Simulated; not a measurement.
# As2F6Rh, PBE: a self-consistent calculation at fixed positions

Program: an electronic-structure code (development build), plane waves with its own PAW datasets. The cell is a crystal's, with a point defect. It was generated, and needn't be a real material.

## Input

Lengths are in Å, energies in eV and positions fractional. Keys for the starting density, mixing and convergence are left out.

```yaml
crystal:
  lattice:
    - [-0.027034, 4.020844, 3.931969]
    - [3.882849, 0.000631, 3.904304]
    - [3.874845, 3.985174, 0.008635]
  atoms:
    - { symbol: As, position: [0.260475, 0.299306, 0.205032] }
    - { symbol: As, position: [0.786405, 0.74674, 0.771541] }
    - { symbol: F, position: [0.765932, 0.217889, 0.236039] }
    - { symbol: F, position: [0.263535, 0.735844, 0.286631] }
    - { symbol: F, position: [0.252797, 0.788988, 0.762146] }
    - { symbol: F, position: [0.772909, 0.270156, 0.751528] }
    - { symbol: F, position: [0.244759, 0.262863, 0.778919] }
    - { symbol: F, position: [0.743953, 0.763766, 0.20409] }
    - { symbol: Rh, position: [0.012658, 0.006416, 0.996429] }
kpoints:
  mp_grid: { grid: [4, 4, 4], shift: [0.5, 0.0, 0.5] }
magnetization:
  spin_polarized: false
scf:
  occupations: { method: fermi_dirac }
  lower_state_search: "off"
hamiltonian:
  pseudopotentials: { kind: paw }
  xc: pbe
basis:
  ecutwfc: 420
```

## Result

- Free energy: -20955.1822 eV per cell, -2328.3536 eV per atom (its zero depends on the PAW datasets)
- Energy extrapolated to zero smearing: -20955.1031 eV per cell
- Valence electrons: 89
- k-points at the start of the run: 32
- Spin: not polarised

Electrons near each atom are the smooth valence density's integral over a sphere (radii in Å: As 1.40, F 0.96, Rh 1.40). The spheres may overlap, only waves up to 11 Å⁻¹ are summed, and the values aren't ionic charges.

| Atom | Electrons |
|---|---|
| As 1 | 13.24 |
| As 2 | 13.25 |
| F 3 | 6.78 |
| F 4 | 6.59 |
| F 5 | 6.78 |
| F 6 | 6.64 |
| F 7 | 6.66 |
| F 8 | 6.63 |
| Rh 9 | 17.56 |

Long-wave Fourier components of the smooth valence density, as its integral over the cell times exp(-iG·r), in electrons:

| h k l | d, Å | Re | Im |
|---|---|---|---|
| 1 0 0 | 4.579 | 16.2 | -1.46 |
| 1 1 1 | 4.537 | 11.0 | -1.00 |
| 0 1 0 | 4.536 | 10.9 | 0.00 |
| 0 0 1 | 4.525 | 20.9 | 0.96 |
| 1 0 1 | 4.002 | 2.91 | 4.10 |
| 1 1 0 | 3.914 | 2.53 | 3.02 |
| 0 1 1 | 3.892 | 2.10 | -0.45 |
| 2 1 1 | 2.811 | 17.3 | -6.37 |
| 1 -1 0 | 2.803 | 18.0 | 2.17 |
| 0 1 -1 | 2.785 | 17.1 | -4.34 |
| 1 1 2 | 2.778 | 17.3 | 1.69 |
| 1 0 -1 | 2.766 | 17.8 | -4.15 |
| 1 2 1 | 2.753 | 17.8 | -9.02 |
| 2 0 1 | 2.416 | 0.79 | -0.26 |

This state isn't known to be the ground state.
